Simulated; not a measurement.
# W2Cl8Se2, a composed functional: a self-consistent calculation at fixed positions

Program: an electronic-structure code (development build), plane waves with its own PAW datasets. The cell is a known structure type with other elements put in, then strained and with its atoms displaced. It was generated, and needn't be a real material.

## Input

Lengths are in Å, energies in eV and positions fractional. Keys for the starting density, mixing and convergence are left out.

```yaml
crystal:
  lattice:
    - [8.198423, -0.142217, 0.114327]
    - [-2.283316, 5.520593, -0.12104]
    - [-1.598474, -0.214064, 6.734995]
  atoms:
    - { symbol: W, position: [0.786532, 0.136528, 0.24815] }
    - { symbol: W, position: [0.21423, 0.858184, 0.755855] }
    - { symbol: Cl, position: [0.534576, 0.094948, 0.252045] }
    - { symbol: Cl, position: [0.48186, 0.928849, 0.741707] }
    - { symbol: Cl, position: [0.076501, 0.114064, 0.365356] }
    - { symbol: Cl, position: [0.914, 0.864256, 0.647413] }
    - { symbol: Se, position: [0.692247, 0.28646, 0.973224] }
    - { symbol: Se, position: [0.296136, 0.7095, 0.035749] }
    - { symbol: Cl, position: [0.717452, 0.432588, 0.436922] }
    - { symbol: Cl, position: [0.290257, 0.536471, 0.559155] }
    - { symbol: Cl, position: [0.89847, 0.751822, 0.160165] }
    - { symbol: Cl, position: [0.114408, 0.252738, 0.852006] }
kpoints:
  mp_grid: { grid: [3, 4, 3], shift: [0.0, 0.5, 0.5] }
magnetization:
  spin_polarized: false
scf:
  occupations: { method: fermi_dirac }
  lower_state_search: "off"
hamiltonian:
  pseudopotentials: { kind: paw }
  xc:
    exchange: { pbe: { weight: 1.0, kappa: 0.762, mu: 0.2745 } }
    correlation: { pbe: { weight: 1.0, beta: 0.0324 } }
basis:
  ecutwfc: 420
```

## Result

- Free energy: -40748.9061 eV per cell, -3395.7422 eV per atom (its zero depends on the PAW datasets)
- Energy extrapolated to zero smearing: -40748.7670 eV per cell
- Valence electrons: 116
- k-points at the start of the run: 18
- Spin: not polarised

Electrons near each atom are the smooth valence density's integral over a sphere (radii in Å: W 1.40, Cl 1.28, Se 1.40). The spheres may overlap, only waves up to 11 Å⁻¹ are summed, and the values aren't ionic charges.

| Atom | Electrons |
|---|---|
| W 1 | 12.92 |
| W 2 | 12.67 |
| Cl 3 | 6.79 |
| Cl 4 | 6.54 |
| Cl 5 | 6.27 |
| Cl 6 | 6.26 |
| Se 7 | 15.28 |
| Se 8 | 15.22 |
| Cl 9 | 6.26 |
| Cl 10 | 6.17 |
| Cl 11 | 6.16 |
| Cl 12 | 6.15 |

Long-wave Fourier components of the smooth valence density, as its integral over the cell times exp(-iG·r), in electrons:

| h k l | d, Å | Re | Im |
|---|---|---|---|
| 1 0 0 | 7.339 | 1.65 | 0.26 |
| 0 0 1 | 6.752 | 16.9 | -0.85 |
| 1 0 -1 | 5.620 | -31.4 | -0.41 |
| 1 -1 0 | 5.585 | -30.8 | -0.95 |
| 0 1 0 | 5.473 | 14.4 | -1.08 |
| 1 -1 -1 | 4.567 | -30.6 | -1.79 |
| 1 0 1 | 4.502 | 15.0 | -1.22 |
| 0 1 -1 | 4.364 | 12.0 | 0.27 |
| 0 1 1 | 4.148 | -14.7 | 0.29 |
| 1 -1 1 | 4.082 | -15.8 | 0.26 |
| 2 -1 0 | 3.839 | 38.5 | -0.78 |
| 1 1 0 | 3.731 | 34.9 | 3.18 |
| 2 0 0 | 3.670 | -28.3 | -1.59 |
| 2 -1 -1 | 3.653 | 14.7 | 2.38 |

This state isn't known to be the ground state.
